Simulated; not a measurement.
# Bi4O8, r2SCAN: a self-consistent calculation at fixed positions

Program: an electronic-structure code (development build), plane waves with its own PAW datasets. The cell is a slab in vacuum. It was generated, and needn't be a real material.

## Input

Lengths are in Å, energies in eV and positions fractional. Keys for the starting density, mixing and convergence are left out.

```yaml
crystal:
  lattice:
    - [11.479787, 0.0, 0.0]
    - [-1.378872, 7.783743, 0.0]
    - [0.0, 0.0, 19.41745283]
  atoms:
    - { symbol: Bi, position: [0.089278, 0.311003, 0.48826914] }
    - { symbol: Bi, position: [0.893235, 0.57919, 0.44667047] }
    - { symbol: Bi, position: [0.598174, 0.532512, 0.53127924] }
    - { symbol: Bi, position: [0.383139, 0.197717, 0.56224948] }
    - { symbol: O, position: [0.513207, 0.296828, 0.48848628] }
    - { symbol: O, position: [0.476818, 0.601108, 0.4492318] }
    - { symbol: O, position: [0.894821, 0.643528, 0.55436813] }
    - { symbol: O, position: [0.080959, 0.089413, 0.53997999] }
    - { symbol: O, position: [0.906738, 0.330207, 0.4920152] }
    - { symbol: O, position: [0.084863, 0.568578, 0.44407089] }
    - { symbol: O, position: [0.27103, 0.361661, 0.49422009] }
    - { symbol: O, position: [0.721154, 0.538761, 0.43775052] }
kpoints:
  mp_grid: { grid: [2, 3, 1], shift: [0.5, 0.0, 0.0] }
magnetization:
  spin_polarized: false
scf:
  occupations: { method: fermi_dirac }
  lower_state_search: "off"
hamiltonian:
  pseudopotentials: { kind: paw }
  xc: r2scan
efield:
  axis: 3
  dipole_correction: true
basis:
  ecutwfc: 500
```

## Result

- Free energy: -54169.9442 eV per cell, -4514.1620 eV per atom (its zero depends on the PAW datasets)
- Energy extrapolated to zero smearing: -54169.7167 eV per cell
- Valence electrons: 108
- k-points at the start of the run: 3
- Spin: not polarised

Electrons near each atom are the smooth valence density's integral over a sphere (radii in Å: Bi 1.40, O 0.95). The spheres may overlap, only waves up to 11 Å⁻¹ are summed, and the values aren't ionic charges.

| Atom | Electrons |
|---|---|
| Bi 1 | 12.90 |
| Bi 2 | 12.95 |
| Bi 3 | 12.69 |
| Bi 4 | 12.61 |
| O 5 | 5.56 |
| O 6 | 5.31 |
| O 7 | 5.39 |
| O 8 | 5.47 |
| O 9 | 5.56 |
| O 10 | 5.48 |
| O 11 | 5.51 |
| O 12 | 5.61 |

Long-wave Fourier components of the smooth valence density, as its integral over the cell times exp(-iG·r), in electrons:

| h k l | d, Å | Re | Im |
|---|---|---|---|
| 0 0 1 | 19.418 | -103 | -1.28 |
| 1 0 0 | 11.304 | 7.47 | 0.65 |
| 1 0 1 | 9.769 | -2.89 | -6.80 |
| 1 0 -1 | 9.769 | -11.9 | 6.02 |
| 0 0 2 | 9.709 | 87.8 | 2.54 |
| 0 1 0 | 7.784 | -47.8 | -21.8 |
| 1 0 2 | 7.365 | -0.70 | 11.0 |
| 1 0 -2 | 7.365 | 14.9 | -11.8 |
| 0 1 1 | 7.225 | 51.7 | 30.7 |
| 0 1 -1 | 7.225 | 39.4 | 12.5 |
| 1 -1 0 | 7.007 | 21.4 | -22.0 |
| 1 -1 1 | 6.591 | -16.9 | 26.5 |
| 1 -1 -1 | 6.591 | -24.3 | 12.8 |
| 0 0 3 | 6.473 | -66.7 | -3.66 |

This state isn't known to be the ground state.
